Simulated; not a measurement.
# Mo4Zr2, PBE: a self-consistent calculation at fixed positions

Program: an electronic-structure code (development build), plane waves with its own PAW datasets. The cell is strained, with displaced atoms. It was generated, and needn't be a real material.

## Input

Lengths are in Å, energies in eV and positions fractional. Keys for the starting density, mixing and convergence are left out.

```yaml
crystal:
  lattice:
    - [-0.031729, 3.731112, 3.791597]
    - [3.812082, -0.038746, 3.798613]
    - [3.813438, 3.739484, -0.040102]
  atoms:
    - { symbol: Mo, position: [0.637158, 0.617612, 0.625525] }
    - { symbol: Mo, position: [0.117024, 0.610339, 0.637761] }
    - { symbol: Mo, position: [0.628795, 0.629575, 0.109306] }
    - { symbol: Mo, position: [0.613562, 0.136317, 0.620064] }
    - { symbol: Zr, position: [0.006341, 0.985376, 0.008203] }
    - { symbol: Zr, position: [0.285565, 0.22623, 0.25266] }
kpoints:
  mp_grid: { grid: [4, 4, 4], shift: [0.5, 0.0, 0.0] }
magnetization:
  spin_polarized: false
scf:
  occupations: { method: fermi_dirac }
  lower_state_search: "off"
hamiltonian:
  pseudopotentials: { kind: paw }
  xc: pbe
basis:
  ecutwfc: 420
```

## Result

- Free energy: -28192.3253 eV per cell, -4698.7209 eV per atom (its zero depends on the PAW datasets)
- Energy extrapolated to zero smearing: -28192.2649 eV per cell
- Valence electrons: 80
- k-points at the start of the run: 32
- Spin: not polarised

Electrons near each atom are the smooth valence density's integral over a sphere (radii in Å: Mo 1.40, Zr 1.40). The spheres may overlap, only waves up to 11 Å⁻¹ are summed, and the values aren't ionic charges.

| Atom | Electrons |
|---|---|
| Mo 1 | 12.90 |
| Mo 2 | 12.87 |
| Mo 3 | 12.87 |
| Mo 4 | 12.86 |
| Zr 5 | 9.99 |
| Zr 6 | 10.00 |

Long-wave Fourier components of the smooth valence density, as its integral over the cell times exp(-iG·r), in electrons:

| h k l | d, Å | Re | Im |
|---|---|---|---|
| 0 0 1 | 4.406 | -5.43 | 7.08 |
| 0 1 0 | 4.404 | -6.49 | 5.89 |
| 1 0 0 | 4.393 | -7.63 | 6.79 |
| 1 1 1 | 4.344 | -4.29 | -7.64 |
| 0 1 1 | 3.828 | 0.30 | -0.71 |
| 1 1 0 | 3.815 | -2.16 | 0.87 |
| 1 0 1 | 3.754 | -0.02 | 1.13 |
| 1 0 -1 | 2.714 | 10.3 | -1.26 |
| 0 1 -1 | 2.693 | 10.1 | 4.68 |
| 1 -1 0 | 2.691 | 9.86 | -4.06 |
| 1 2 1 | 2.691 | 10.1 | 2.15 |
| 1 1 2 | 2.670 | 10.1 | -1.23 |
| 2 1 1 | 2.659 | 9.84 | -0.93 |
| 1 -1 -1 | 2.312 | 12.6 | 11.9 |

This state isn't known to be the ground state.
